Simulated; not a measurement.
# Ir5Zr, PBE: a self-consistent calculation at fixed positions

Program: an electronic-structure code (development build), plane waves with its own PAW datasets. The cell is a known structure type with other elements put in, then strained and with its atoms displaced. It was generated, and needn't be a real material.

## Input

Lengths are in Å, energies in eV and positions fractional. Keys for the starting density, mixing and convergence are left out.

```yaml
crystal:
  lattice:
    - [5.167796, -0.003885, 0.051493]
    - [-2.587263, 4.431843, 0.024762]
    - [0.042193, 0.047788, 4.255698]
  atoms:
    - { symbol: Ir, position: [0.347305, 0.682974, 0.985683] }
    - { symbol: Ir, position: [0.682474, 0.35612, 0.999154] }
    - { symbol: Zr, position: [0.001694, 0.977163, 0.031831] }
    - { symbol: Ir, position: [0.5032, 0.005193, 0.523939] }
    - { symbol: Ir, position: [0.47291, 0.454412, 0.479549] }
    - { symbol: Ir, position: [0.996058, 0.520496, 0.487955] }
kpoints:
  mp_grid: { grid: [4, 4, 4], shift: [0.0, 0.5, 0.0] }
magnetization:
  spin_polarized: false
scf:
  occupations: { method: fermi_dirac, width: 0.0443 }
  lower_state_search: "off"
hamiltonian:
  pseudopotentials: { kind: paw }
  xc: pbe
basis:
  ecutwfc: 420
```

## Result

- Free energy: -63860.6513 eV per cell, -10643.4419 eV per atom (its zero depends on the PAW datasets)
- Energy extrapolated to zero smearing: -63860.6328 eV per cell
- Valence electrons: 97
- k-points at the start of the run: 32
- Spin: not polarised

Electrons near each atom are the smooth valence density's integral over a sphere (radii in Å: Ir 1.40, Zr 1.40). The spheres may overlap, only waves up to 11 Å⁻¹ are summed, and the values aren't ionic charges.

| Atom | Electrons |
|---|---|
| Ir 1 | 16.30 |
| Ir 2 | 16.40 |
| Zr 3 | 9.87 |
| Ir 4 | 16.47 |
| Ir 5 | 16.42 |
| Ir 6 | 16.40 |

Long-wave Fourier components of the smooth valence density, as its integral over the cell times exp(-iG·r), in electrons:

| h k l | d, Å | Re | Im |
|---|---|---|---|
| 1 -1 0 | 4.467 | -17.7 | -5.40 |
| 1 0 0 | 4.460 | -17.6 | -0.51 |
| 0 1 0 | 4.429 | -17.7 | 0.44 |
| 0 0 1 | 4.254 | -4.55 | -1.10 |
| 1 0 1 | 3.123 | 6.26 | -0.64 |
| 0 1 1 | 3.103 | 4.23 | 6.01 |
| 1 -1 1 | 3.090 | 4.79 | -2.17 |
| 1 -1 -1 | 3.072 | 7.13 | 5.35 |
| 1 0 -1 | 3.035 | 5.16 | 4.88 |
| 0 1 -1 | 3.034 | 5.78 | 2.05 |
| 2 -1 0 | 2.583 | 13.0 | -3.85 |
| 1 -2 0 | 2.566 | 12.8 | 6.36 |
| 1 1 0 | 2.562 | 11.6 | 2.00 |
| 2 -2 0 | 2.233 | 16.4 | -0.96 |

This state isn't known to be the ground state.
